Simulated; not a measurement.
# CaMgC2O6, BLYP: a self-consistent calculation at fixed positions

Program: an electronic-structure code (development build), plane waves with its own PAW datasets. The cell is a slab in vacuum. It was generated, and needn't be a real material.

## Input

Lengths are in Å, energies in eV and positions fractional. Keys for the starting density, mixing and convergence are left out.

```yaml
crystal:
  lattice:
    - [7.562073, 0.0, 0.0]
    - [0.012414, -4.865115, 0.0]
    - [0.0, 0.0, 19.31285147]
  atoms:
    - { symbol: Ca, position: [0.668488, 0.425366, 0.55396492] }
    - { symbol: Mg, position: [0.136382, 0.439392, 0.55243464] }
    - { symbol: C, position: [0.397781, 0.925912, 0.55151869] }
    - { symbol: C, position: [0.915807, 0.94746, 0.55987856] }
    - { symbol: O, position: [0.701281, 0.282168, 0.44012144] }
    - { symbol: O, position: [0.353897, 0.184468, 0.55502019] }
    - { symbol: O, position: [0.493668, 0.85135, 0.51313487] }
    - { symbol: O, position: [0.028746, 0.075594, 0.51731518] }
    - { symbol: O, position: [0.939375, 0.675211, 0.54735765] }
    - { symbol: O, position: [0.194506, 0.531972, 0.45338044] }
kpoints:
  mp_grid: { grid: [3, 4, 1], shift: [0.5, 0.0, 0.0] }
magnetization:
  spin_polarized: false
scf:
  occupations: { method: fermi_dirac }
  lower_state_search: "off"
hamiltonian:
  pseudopotentials: { kind: paw }
  xc: blyp
efield:
  axis: 3
  dipole_correction: true
basis:
  ecutwfc: 420
```

## Result

- Free energy: -7659.2361 eV per cell, -765.9236 eV per atom (its zero depends on the PAW datasets)
- Energy extrapolated to zero smearing: -7658.9978 eV per cell
- Valence electrons: 64
- k-points at the start of the run: 7
- Spin: not polarised

Electrons near each atom are the smooth valence density's integral over a sphere (radii in Å: Ca 1.40, Mg 1.40, C 1.06, O 0.95). The spheres may overlap, only waves up to 11 Å⁻¹ are summed, and the values aren't ionic charges.

| Atom | Electrons |
|---|---|
| Ca 1 | 8.39 |
| Mg 2 | 9.59 |
| C 3 | 5.86 |
| C 4 | 4.61 |
| O 5 | 5.21 |
| O 6 | 5.89 |
| O 7 | 6.14 |
| O 8 | 5.79 |
| O 9 | 5.88 |
| O 10 | 5.24 |

Long-wave Fourier components of the smooth valence density, as its integral over the cell times exp(-iG·r), in electrons:

| h k l | d, Å | Re | Im |
|---|---|---|---|
| 0 0 1 | 19.313 | -60.4 | 9.80 |
| 0 0 2 | 9.656 | 50.3 | -17.9 |
| 1 0 0 | 7.562 | 4.11 | -3.24 |
| 1 0 1 | 7.042 | -2.71 | 4.69 |
| 1 0 -1 | 7.042 | -5.17 | 1.93 |
| 0 0 3 | 6.438 | -35.9 | 23.3 |
| 1 0 2 | 5.954 | 1.16 | -6.00 |
| 1 0 -2 | 5.954 | 5.70 | -0.88 |
| 1 0 3 | 4.902 | 0.30 | 6.87 |
| 1 0 -3 | 4.902 | -5.59 | 0.09 |
| 0 1 0 | 4.865 | -7.27 | -6.65 |
| 0 0 4 | 4.828 | 19.9 | -25.4 |
| 0 1 1 | 4.718 | 6.47 | 6.11 |
| 0 1 -1 | 4.718 | 6.77 | 5.88 |

This state isn't known to be the ground state.
